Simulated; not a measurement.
# Li4H4Rh, a composed functional: a self-consistent calculation at fixed positions

Program: an electronic-structure code (development build), plane waves with its own PAW datasets. The cell is a slab in vacuum. It was generated, and needn't be a real material.

## Input

Lengths are in Å, energies in eV and positions fractional. Keys for the starting density, mixing and convergence are left out.

```yaml
crystal:
  lattice:
    - [4.958044, 0.0, 0.0]
    - [0.850824, -4.89304, 0.0]
    - [0.0, 0.0, 13.339072]
  atoms:
    - { symbol: Li, position: [0.733486, 0.335078, 0.11959] }
    - { symbol: Li, position: [0.203841, 0.410906, 0.021998] }
    - { symbol: Li, position: [0.478132, 0.901821, 0.071287] }
    - { symbol: Li, position: [0.034833, 0.790084, 0.160785] }
    - { symbol: H, position: [0.601286, 0.023238, 0.208187] }
    - { symbol: H, position: [0.822123, 0.701048, 0.046577] }
    - { symbol: H, position: [0.912901, 0.504254, 0.24147] }
    - { symbol: H, position: [0.401042, 0.51888, 0.142074] }
    - { symbol: Rh, position: [0.264376, 0.261647, 0.228477] }
kpoints:
  mp_grid: { grid: [4, 4, 1], shift: [0.5, 0.0, 0.0] }
magnetization:
  spin_polarized: false
scf:
  occupations: { method: fermi_dirac, width: 0.0178 }
  lower_state_search: "off"
hamiltonian:
  pseudopotentials: { kind: paw }
  xc: { exchange: r2scan, correlation: pbesol }
basis:
  ecutwfc: 500
```

## Result

- Free energy: -7308.7559 eV per cell, -812.0840 eV per atom (its zero depends on the PAW datasets)
- Energy extrapolated to zero smearing: -7308.7510 eV per cell
- Valence electrons: 33
- k-points at the start of the run: 8
- Spin: not polarised

Electrons near each atom are the smooth valence density's integral over a sphere (radii in Å: Li 1.40, H 0.66, Rh 1.40). The spheres may overlap, only waves up to 11 Å⁻¹ are summed, and the values aren't ionic charges.

| Atom | Electrons |
|---|---|
| Li 1 | 2.71 |
| Li 2 | 2.48 |
| Li 3 | 2.65 |
| Li 4 | 2.67 |
| H 5 | 0.63 |
| H 6 | 0.63 |
| H 7 | 0.62 |
| H 8 | 0.64 |
| Rh 9 | 15.98 |

Long-wave Fourier components of the smooth valence density, as its integral over the cell times exp(-iG·r), in electrons:

| h k l | d, Å | Re | Im |
|---|---|---|---|
| 0 0 1 | 13.339 | 13.1 | -25.7 |
| 0 0 2 | 6.670 | -13.0 | -14.1 |
| 0 1 0 | 4.893 | -2.91 | -12.7 |
| 1 0 0 | 4.885 | -1.03 | -13.2 |
| 0 1 1 | 4.594 | -14.0 | 0.51 |
| 0 1 -1 | 4.594 | 11.0 | -2.85 |
| 1 0 1 | 4.587 | -12.7 | -1.46 |
| 1 0 -1 | 4.587 | 11.5 | -3.03 |
| 0 0 3 | 4.446 | -7.75 | 7.66 |
| 0 1 2 | 3.945 | -2.37 | 12.6 |
| 0 1 -2 | 3.945 | 2.59 | 11.3 |
| 1 0 2 | 3.941 | -2.65 | 11.4 |
| 1 0 -2 | 3.941 | 2.56 | 9.61 |
| 1 1 0 | 3.797 | -14.2 | 3.54 |

This state isn't known to be the ground state.
